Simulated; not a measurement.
# S8Pd2P2Na2, PBE: a self-consistent calculation at fixed positions

Program: an electronic-structure code (development build), plane waves with its own PAW datasets. The cell is a slab in vacuum. It was generated, and needn't be a real material.

## Input

Lengths are in Å, energies in eV and positions fractional. Keys for the starting density, mixing and convergence are left out.

```yaml
crystal:
  lattice:
    - [7.16329, 0.0, 0.0]
    - [0.022514, -7.180153, 0.0]
    - [0.0, 0.0, 21.08873177]
  atoms:
    - { symbol: S, position: [0.036373, 0.442275, 0.45572357] }
    - { symbol: S, position: [0.533571, 0.652588, 0.44896323] }
    - { symbol: S, position: [0.3264, 0.170212, 0.45294087] }
    - { symbol: S, position: [0.87196, 0.994976, 0.46051338] }
    - { symbol: S, position: [0.556631, 0.662066, 0.61921779] }
    - { symbol: S, position: [0.036828, 0.470041, 0.60073515] }
    - { symbol: S, position: [0.855916, 0.970497, 0.61713439] }
    - { symbol: S, position: [0.359755, 0.178316, 0.62113157] }
    - { symbol: Pd, position: [0.214059, 0.295652, 0.52886719] }
    - { symbol: Pd, position: [0.711527, 0.803532, 0.5195297] }
    - { symbol: P, position: [0.214954, 0.3009, 0.38870784] }
    - { symbol: P, position: [0.701068, 0.806627, 0.39055731] }
    - { symbol: Na, position: [0.697525, 0.303066, 0.3872115] }
    - { symbol: Na, position: [0.189188, 0.821118, 0.37886843] }
kpoints:
  mp_grid: { grid: [3, 3, 1], shift: [0.0, 0.5, 0.0] }
magnetization:
  spin_polarized: false
scf:
  occupations: { method: fermi_dirac }
hamiltonian:
  pseudopotentials: { kind: paw }
  xc: pbe
basis:
  ecutwfc: 420
efield:
  axis: 3
  dipole_correction: true
```

## Result

- Free energy: -25640.2068 eV per cell, -1831.4433 eV per atom (its zero depends on the PAW datasets)
- Energy extrapolated to zero smearing: -25639.9867 eV per cell
- Valence electrons: 112
- k-points at the start of the run: 5
- Spin: not polarised

Electrons near each atom are the smooth valence density's integral over a sphere (radii in Å: S 1.32, Pd 1.40, P 1.39, Na 1.40). The spheres may overlap, only waves up to 11 Å⁻¹ are summed, and the values aren't ionic charges.

| Atom | Electrons |
|---|---|
| S 1 | 5.42 |
| S 2 | 5.53 |
| S 3 | 6.14 |
| S 4 | 5.36 |
| S 5 | 4.80 |
| S 6 | 4.95 |
| S 7 | 4.80 |
| S 8 | 4.90 |
| Pd 9 | 17.84 |
| Pd 10 | 17.44 |
| P 11 | 5.11 |
| P 12 | 4.54 |
| Na 13 | 8.14 |
| Na 14 | 8.11 |

Long-wave Fourier components of the smooth valence density, as the integral over the cell of the density times exp(-iG·r), in electrons:

| h k l | d, Å | Re | Im |
|---|---|---|---|
| 0 0 1 | 21.089 | -96.3 | -3.66 |
| 0 0 2 | 10.544 | 58.2 | 5.75 |
| 0 1 0 | 7.180 | 1.18 | -2.87 |
| 1 0 0 | 7.163 | 1.10 | -0.18 |
| 0 0 3 | 7.030 | -17.9 | -4.86 |
| 0 1 1 | 6.797 | -0.09 | 2.11 |
| 0 1 -1 | 6.797 | -1.34 | 3.32 |
| 1 0 1 | 6.783 | -1.58 | -0.50 |
| 1 0 -1 | 6.783 | -1.17 | 0.28 |
| 0 1 2 | 5.935 | -1.01 | -1.03 |
| 0 1 -2 | 5.935 | 0.65 | -3.28 |
| 1 0 2 | 5.925 | 1.48 | 0.69 |
| 1 0 -2 | 5.925 | 2.25 | 0.84 |
| 0 0 4 | 5.272 | -6.50 | 0.39 |

This state isn't known to be the ground state.
